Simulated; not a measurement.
# Ag2Hg2As2S6, a composed functional: a self-consistent calculation at fixed positions

Program: an electronic-structure code (development build), plane waves with its own PAW datasets. The cell is strained, with displaced atoms. It was generated, and needn't be a real material.

## Input

Lengths are in Å, energies in eV and positions fractional. Keys for the starting density, mixing and convergence are left out.

```yaml
crystal:
  lattice:
    - [-7.683671, -0.007919, 0.033823]
    - [-1.422234, -5.622824, 2.991666]
    - [-1.410675, 5.628911, 3.008518]
  atoms:
    - { symbol: Ag, position: [0.718333, 0.984734, 0.007454] }
    - { symbol: Ag, position: [0.240949, 0.978325, 0.961789] }
    - { symbol: Hg, position: [0.180964, 0.697351, 0.342577] }
    - { symbol: Hg, position: [0.706681, 0.33205, 0.673361] }
    - { symbol: As, position: [0.714052, 0.694925, 0.398244] }
    - { symbol: As, position: [0.22989, 0.374556, 0.625141] }
    - { symbol: S, position: [0.551664, 0.448001, 0.465418] }
    - { symbol: S, position: [0.098728, 0.404913, 0.395835] }
    - { symbol: S, position: [0.005149, 0.169104, 0.724923] }
    - { symbol: S, position: [0.523729, 0.77633, 0.199468] }
    - { symbol: S, position: [0.604886, 0.989662, 0.698482] }
    - { symbol: S, position: [0.069251, 0.760182, 0.027631] }
kpoints:
  mp_grid: { grid: [3, 4, 4], shift: [0.0, 0.5, 0.5] }
magnetization:
  spin_polarized: false
scf:
  occupations: { method: fermi_dirac }
  lower_state_search: "off"
hamiltonian:
  pseudopotentials: { kind: paw }
  xc: { exchange: rpw86, correlation: pbe }
basis:
  ecutwfc: 420
```

## Result

- Free energy: -58334.3324 eV per cell, -4861.1944 eV per atom (its zero depends on the PAW datasets)
- Energy extrapolated to zero smearing: -58334.3317 eV per cell
- Valence electrons: 144
- k-points at the start of the run: 24
- Spin: not polarised

Electrons near each atom are the smooth valence density's integral over a sphere (radii in Å: Ag 1.40, Hg 1.40, As 1.40, S 1.32). The spheres may overlap, only waves up to 11 Å⁻¹ are summed, and the values aren't ionic charges.

| Atom | Electrons |
|---|---|
| Ag 1 | 17.98 |
| Ag 2 | 18.06 |
| Hg 3 | 18.66 |
| Hg 4 | 18.71 |
| As 5 | 14.87 |
| As 6 | 14.21 |
| S 7 | 5.46 |
| S 8 | 5.69 |
| S 9 | 5.27 |
| S 10 | 5.30 |
| S 11 | 6.21 |
| S 12 | 5.44 |

Long-wave Fourier components of the smooth valence density, as the integral over the cell of the density times exp(-iG·r), in electrons:

| h k l | d, Å | Re | Im |
|---|---|---|---|
| 1 0 0 | 6.934 | -1.08 | 0.73 |
| 0 1 -1 | 5.626 | 8.44 | 3.00 |
| 0 0 1 | 5.292 | -8.36 | 5.27 |
| 1 0 1 | 5.283 | -8.06 | -5.15 |
| 1 1 0 | 5.282 | 5.04 | 6.23 |
| 0 1 0 | 5.279 | 5.16 | 9.46 |
| 1 1 -1 | 4.375 | -4.44 | -7.47 |
| 1 -1 1 | 4.362 | -2.50 | -2.71 |
| 1 0 -1 | 3.599 | 8.03 | 1.72 |
| 2 1 0 | 3.594 | 1.06 | 2.37 |
| 1 -1 0 | 3.592 | -9.48 | 2.26 |
| 2 0 1 | 3.591 | -5.34 | 2.83 |
| 2 0 0 | 3.467 | -54.7 | -43.8 |
| 1 1 1 | 3.318 | 6.71 | 2.48 |

This state isn't known to be the ground state.
